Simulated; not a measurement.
# Ba2Cd2Sb2F2, PBE: a self-consistent calculation at fixed positions

Program: an electronic-structure code (development build), plane waves with its own PAW datasets. The cell matches entry 7026685 of the Crystallography Open Database, at 1.048 times its volume per atom.

## Input

Lengths are in Å, energies in eV and positions fractional. Keys for the starting density, mixing and convergence are left out.

```yaml
crystal:
  lattice:
    - [4.650932, 0.0, 0.0]
    - [0.0, 4.650932, 0.0]
    - [0.0, 0.0, 9.892575]
  atoms:
    - { symbol: Ba, position: [0.25, 0.25, 0.35865] }
    - { symbol: Ba, position: [0.75, 0.75, 0.64135] }
    - { symbol: Cd, position: [0.25, 0.75, 0.0] }
    - { symbol: Cd, position: [0.75, 0.25, 0.0] }
    - { symbol: Sb, position: [0.25, 0.25, 0.81486] }
    - { symbol: Sb, position: [0.75, 0.75, 0.18514] }
    - { symbol: F, position: [0.25, 0.75, 0.5] }
    - { symbol: F, position: [0.75, 0.25, 0.5] }
kpoints:
  mp_grid: { grid: [4, 4, 2], shift: [0.0, 0.0, 0.5] }
magnetization:
  spin_polarized: false
scf:
  occupations: { method: fermi_dirac }
  lower_state_search: "off"
hamiltonian:
  pseudopotentials: { kind: paw }
  xc: pbe
basis:
  ecutwfc: 420
```

## Result

- Free energy: -43002.6062 eV per cell, -5375.3258 eV per atom (its zero depends on the PAW datasets)
- Energy extrapolated to zero smearing: -43002.5963 eV per cell
- Valence electrons: 104
- k-points at the start of the run: 6
- Spin: not polarised

Electrons near each atom are the smooth valence density's integral over a sphere (radii in Å: Ba 1.40, Cd 1.40, Sb 1.40, F 0.96). The spheres may overlap, only waves up to 11 Å⁻¹ are summed, and the values aren't ionic charges.

| Atom | Electrons |
|---|---|
| Ba 1 | 7.33 |
| Ba 2 | 7.33 |
| Cd 3 | 18.69 |
| Cd 4 | 18.69 |
| Sb 5 | 13.17 |
| Sb 6 | 13.17 |
| F 7 | 6.69 |
| F 8 | 6.69 |

Long-wave Fourier components of the smooth valence density, as its integral over the cell times exp(-iG·r), in electrons:

| h k l | d, Å | Re | Im |
|---|---|---|---|
| 0 0 1 | 9.893 | 24.7 | 0.00 |
| 0 0 2 | 4.946 | 27.7 | 0.00 |
| 0 1 1 | 4.209 | 12.2 | 0.00 |
| 0 1 -1 | 4.209 | -12.2 | 0.00 |
| 1 0 1 | 4.209 | 12.2 | 0.00 |
| 1 0 -1 | 4.209 | -12.2 | 0.00 |
| 0 1 2 | 3.388 | 22.5 | 0.00 |
| 0 1 -2 | 3.388 | -22.5 | 0.00 |
| 1 0 2 | 3.388 | 22.5 | 0.00 |
| 1 0 -2 | 3.388 | -22.5 | 0.00 |
| 0 0 3 | 3.297 | 6.06 | 0.00 |
| 1 1 0 | 3.289 | 13.0 | 0.00 |
| 1 -1 0 | 3.289 | -13.0 | 0.00 |
| 1 1 1 | 3.121 | 13.7 | 0.00 |

This state isn't known to be the ground state.
